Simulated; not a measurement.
# NaSb2W2, LDA +U: a self-consistent calculation at fixed positions

Program: an electronic-structure code (development build), plane waves with its own PAW datasets. The cell is a known structure type with other elements put in, at an estimated volume. It was generated, and needn't be a real material.

## Input

Lengths are in Å, energies in eV and positions fractional. Keys for the starting density, mixing and convergence are left out.

```yaml
crystal:
  lattice:
    - [3.88310232, 0.0, 0.0]
    - [-1.94155116, 3.36286763, 0.0]
    - [-1.94155116, 1.12095291, 8.91161325]
  atoms:
    - { symbol: Na, position: [0.0, 0.0, 0.0] }
    - { symbol: Sb, position: [0.2103, 0.7897, 0.6309] }
    - { symbol: Sb, position: [0.7897, 0.2103, 0.3691] }
    - { symbol: W, position: [0.4074, 0.5926, 0.2222] }
    - { symbol: W, position: [0.5926, 0.4074, 0.7778] }
kpoints:
  mp_grid: { grid: [5, 5, 2], shift: [0.5, 0.5, 0.0] }
magnetization:
  spin_polarized: false
scf:
  occupations: { method: fermi_dirac }
hamiltonian:
  pseudopotentials: { kind: paw }
  xc: lda
  hubbard:
    projectors: all-electron-ortho-atomic
    sites: [{ species: W, l: d, u_eff: 1.26 }]
basis:
  ecutwfc: 420
```

## Result

- Free energy: -34386.7127 eV per cell, -6877.3425 eV per atom (its zero depends on the PAW datasets)
- Energy extrapolated to zero smearing: -34386.5946 eV per cell
- Valence electrons: 67
- k-points at the start of the run: 18
- Spin: not polarised

Electrons near each atom are the smooth valence density's integral over a sphere (radii in Å: Na 1.40, Sb 1.40, W 1.40). The spheres may overlap, only waves up to 11 Å⁻¹ are summed, and the values aren't ionic charges.

| Atom | Electrons |
|---|---|
| Na 1 | 8.52 |
| Sb 2 | 13.42 |
| Sb 3 | 13.42 |
| W 4 | 12.36 |
| W 5 | 12.36 |

Eigenvalues of the Hubbard occupation matrices (for one spin):

- W 4 5d: 0.49 0.49 0.50 0.60 0.60
- W 5 5d: 0.49 0.49 0.50 0.60 0.60

Long-wave Fourier components of the smooth valence density, as its integral over the cell times exp(-iG·r), in electrons:

| h k l | d, Å | Re | Im |
|---|---|---|---|
| 0 0 1 | 8.912 | -5.93 | 0.00 |
| 0 0 2 | 4.456 | -13.4 | 0.00 |
| 0 1 0 | 3.337 | -2.00 | 0.00 |
| 1 0 0 | 3.337 | -2.00 | 0.00 |
| 1 -1 -1 | 3.337 | -1.99 | 0.00 |
| 0 1 1 | 3.261 | -3.38 | 0.00 |
| 1 0 -1 | 3.261 | -3.38 | 0.00 |
| 1 -1 0 | 3.261 | -3.38 | 0.00 |
| 0 1 -1 | 3.004 | 6.38 | 0.00 |
| 1 0 1 | 3.004 | 6.38 | 0.00 |
| 1 -1 -2 | 3.004 | 6.39 | 0.00 |
| 0 0 3 | 2.970 | 13.5 | 0.00 |
| 0 1 2 | 2.847 | 35.8 | 0.00 |
| 1 0 -2 | 2.847 | 35.8 | 0.00 |

This state isn't known to be the ground state.
